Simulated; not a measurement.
# O4In2Ag2, a composed functional: a self-consistent calculation at fixed positions

Program: an electronic-structure code (development build), plane waves with its own PAW datasets. The cell is strained, with displaced atoms. It was generated, and needn't be a real material.

## Input

Lengths are in Å, energies in eV and positions fractional. Keys for the starting density, mixing and convergence are left out.

```yaml
crystal:
  lattice:
    - [1.6403, 2.956211, -0.007091]
    - [-1.652275, 2.963125, -0.03734]
    - [0.114521, -0.097116, 12.577771]
  atoms:
    - { symbol: O, position: [0.330123, 0.333971, 0.088732] }
    - { symbol: O, position: [0.723499, 0.675072, 0.581604] }
    - { symbol: O, position: [0.390622, 0.293027, 0.406578] }
    - { symbol: O, position: [0.639211, 0.654815, 0.923206] }
    - { symbol: In, position: [0.942967, 0.035095, 0.014531] }
    - { symbol: In, position: [0.010935, 0.969779, 0.50331] }
    - { symbol: Ag, position: [0.324587, 0.301444, 0.252871] }
    - { symbol: Ag, position: [0.672685, 0.663786, 0.744465] }
kpoints:
  mp_grid: { grid: [6, 6, 2], shift: [0.5, 0.5, 0.0] }
magnetization:
  spin_polarized: false
scf:
  occupations: { method: fermi_dirac }
  lower_state_search: "off"
hamiltonian:
  pseudopotentials: { kind: paw }
  xc: { exchange: { b88: 0.22, pbe: 0.78 }, correlation: pbe }
basis:
  ecutwfc: 420
```

## Result

- Free energy: -28661.6364 eV per cell, -3582.7045 eV per atom (its zero depends on the PAW datasets)
- Energy extrapolated to zero smearing: -28661.6297 eV per cell
- Valence electrons: 88
- k-points at the start of the run: 36
- Spin: not polarised

Electrons near each atom are the smooth valence density's integral over a sphere (radii in Å: O 0.95, In 1.40, Ag 1.40). The spheres may overlap, only waves up to 11 Å⁻¹ are summed, and the values aren't ionic charges.

| Atom | Electrons |
|---|---|
| O 1 | 5.72 |
| O 2 | 5.70 |
| O 3 | 5.67 |
| O 4 | 5.60 |
| In 5 | 11.67 |
| In 6 | 11.60 |
| Ag 7 | 18.24 |
| Ag 8 | 17.99 |

Long-wave Fourier components of the smooth valence density, as the integral over the cell of the density times exp(-iG·r), in electrons:

| h k l | d, Å | Re | Im |
|---|---|---|---|
| 0 0 1 | 12.575 | -0.82 | -1.65 |
| 0 0 2 | 6.288 | -1.28 | -3.00 |
| 0 0 3 | 4.192 | 3.01 | -1.78 |
| 0 0 4 | 3.144 | 31.3 | -2.63 |
| 1 1 0 | 2.959 | -9.38 | 1.05 |
| 1 1 -1 | 2.890 | -24.8 | -2.88 |
| 0 1 0 | 2.882 | -3.80 | -1.80 |
| 1 0 0 | 2.872 | -6.20 | 2.99 |
| 1 1 1 | 2.871 | 28.5 | 0.39 |
| 0 1 -1 | 2.823 | 28.5 | 0.22 |
| 1 0 1 | 2.805 | -29.1 | 1.74 |
| 1 0 -1 | 2.795 | 27.0 | 0.40 |
| 0 1 1 | 2.795 | -30.5 | -6.08 |
| 1 1 -2 | 2.693 | 23.5 | 1.97 |

This state isn't known to be the ground state.
